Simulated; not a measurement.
# F4Cs2Ag, PBE: a self-consistent calculation at fixed positions

Program: an electronic-structure code (development build), plane waves with its own PAW datasets. The cell is strained, with displaced atoms. It was generated, and needn't be a real material.

## Input

Lengths are in Å, energies in eV and positions fractional. Keys for the starting density, mixing and convergence are left out.

```yaml
crystal:
  lattice:
    - [-0.01499, 4.390356, -0.019429]
    - [4.476509, -0.01499, -0.072053]
    - [2.34237, 2.217778, -7.095031]
  atoms:
    - { symbol: F, position: [0.162044, 0.153356, 0.678702] }
    - { symbol: F, position: [0.838327, 0.824852, 0.303048] }
    - { symbol: Cs, position: [0.37179, 0.377876, 0.281387] }
    - { symbol: Cs, position: [0.645633, 0.640626, 0.708691] }
    - { symbol: F, position: [0.494615, 0.017249, 0.991202] }
    - { symbol: F, position: [0.007847, 0.484042, 0.010753] }
    - { symbol: Ag, position: [0.994621, 0.001761, 0.020062] }
kpoints:
  mp_grid: { grid: [4, 4, 3], shift: [0.5, 0.5, 0.0] }
magnetization:
  spin_polarized: false
scf:
  occupations: { method: cold, width: 0.0117 }
  lower_state_search: "off"
hamiltonian:
  pseudopotentials: { kind: paw }
  xc: pbe
basis:
  ecutwfc: 420
```

## Result

- Free energy: -22168.3953 eV per cell, -3166.9136 eV per atom (its zero depends on the PAW datasets)
- Energy extrapolated to zero smearing: -22168.3951 eV per cell
- Valence electrons: 65
- k-points at the start of the run: 24
- Spin: not polarised

Electrons near each atom are the smooth valence density's integral over a sphere (radii in Å: F 0.96, Cs 1.40, Ag 1.40). The spheres may overlap, only waves up to 11 Å⁻¹ are summed, and the values aren't ionic charges.

| Atom | Electrons |
|---|---|
| F 1 | 6.64 |
| F 2 | 6.70 |
| Cs 3 | 6.73 |
| Cs 4 | 6.71 |
| F 5 | 6.67 |
| F 6 | 6.67 |
| Ag 7 | 18.04 |

Long-wave Fourier components of the smooth valence density, as its integral over the cell times exp(-iG·r), in electrons:

| h k l | d, Å | Re | Im |
|---|---|---|---|
| 0 0 1 | 7.046 | 22.3 | -2.60 |
| 0 1 1 | 4.305 | 16.8 | -1.46 |
| 0 1 0 | 4.226 | 14.7 | -0.67 |
| 1 0 1 | 4.202 | 16.5 | -2.08 |
| 1 0 0 | 4.181 | 15.2 | 0.31 |
| 0 0 2 | 3.523 | 9.55 | -5.06 |
| 0 1 2 | 3.293 | 8.46 | -5.25 |
| 1 0 2 | 3.222 | 8.03 | -5.91 |
| 1 0 -1 | 3.193 | 7.63 | 2.44 |
| 0 1 -1 | 3.189 | 7.53 | -1.03 |
| 1 -1 0 | 3.145 | 19.7 | -0.14 |
| 1 1 1 | 3.123 | 19.2 | -0.24 |
| 1 -1 -1 | 2.889 | -4.12 | 2.58 |
| 1 1 2 | 2.886 | -3.93 | -2.98 |

This state isn't known to be the ground state.
